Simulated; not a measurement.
# Cu2O2Cl2, a composed functional: a self-consistent calculation at fixed positions

Program: an electronic-structure code (development build), plane waves with its own PAW datasets. The cell is a known structure type with other elements put in, at an estimated volume. It was generated, and needn't be a real material.

## Input

Lengths are in Å, energies in eV and positions fractional. Keys for the starting density, mixing and convergence are left out.

```yaml
crystal:
  lattice:
    - [3.60980211, 0.0, 0.0]
    - [0.0, 3.3238394, 0.0]
    - [0.0, 0.0, 8.12991758]
  atoms:
    - { symbol: Cu, position: [0.25, 0.75, 0.1108] }
    - { symbol: Cu, position: [0.75, 0.25, 0.8892] }
    - { symbol: O, position: [0.25, 0.25, 0.945] }
    - { symbol: O, position: [0.75, 0.75, 0.055] }
    - { symbol: Cl, position: [0.25, 0.25, 0.328] }
    - { symbol: Cl, position: [0.75, 0.75, 0.672] }
kpoints:
  mp_grid: { grid: [5, 5, 3], shift: [0.5, 0.0, 0.0] }
magnetization:
  spin_polarized: false
scf:
  occupations: { method: fermi_dirac }
  lower_state_search: "off"
hamiltonian:
  pseudopotentials: { kind: paw }
  xc: { exchange: { rpbe: 0.27, rpw86: 0.73 }, correlation: pbe }
basis:
  ecutwfc: 420
```

## Result

- Free energy: -16619.4443 eV per cell, -2769.9074 eV per atom (its zero depends on the PAW datasets)
- Energy extrapolated to zero smearing: -16619.3612 eV per cell
- Valence electrons: 64
- k-points at the start of the run: 18
- Spin: not polarised

Electrons near each atom are the smooth valence density's integral over a sphere (radii in Å: Cu 1.40, O 0.95, Cl 1.28). The spheres may overlap, only waves up to 11 Å⁻¹ are summed, and the values aren't ionic charges.

| Atom | Electrons |
|---|---|
| Cu 1 | 19.08 |
| Cu 2 | 19.08 |
| O 3 | 5.62 |
| O 4 | 5.62 |
| Cl 5 | 6.11 |
| Cl 6 | 6.11 |

Long-wave Fourier components of the smooth valence density, as its integral over the cell times exp(-iG·r), in electrons:

| h k l | d, Å | Re | Im |
|---|---|---|---|
| 0 0 1 | 8.130 | 32.6 | 0.00 |
| 0 0 2 | 4.065 | 8.12 | 0.00 |
| 1 0 1 | 3.299 | -22.9 | 0.00 |
| 1 0 -1 | 3.299 | 22.9 | 0.00 |
| 0 1 1 | 3.077 | 15.2 | 0.00 |
| 0 1 -1 | 3.077 | -15.2 | 0.00 |
| 0 0 3 | 2.710 | -3.47 | 0.00 |
| 1 0 2 | 2.699 | -17.0 | 0.00 |
| 1 0 -2 | 2.699 | 17.0 | 0.00 |
| 0 1 2 | 2.573 | 35.8 | 0.00 |
| 0 1 -2 | 2.573 | -35.8 | 0.00 |
| 1 1 0 | 2.445 | 13.6 | 0.00 |
| 1 -1 0 | 2.445 | -13.6 | 0.00 |
| 1 1 1 | 2.342 | 14.6 | 0.00 |

This state isn't known to be the ground state.
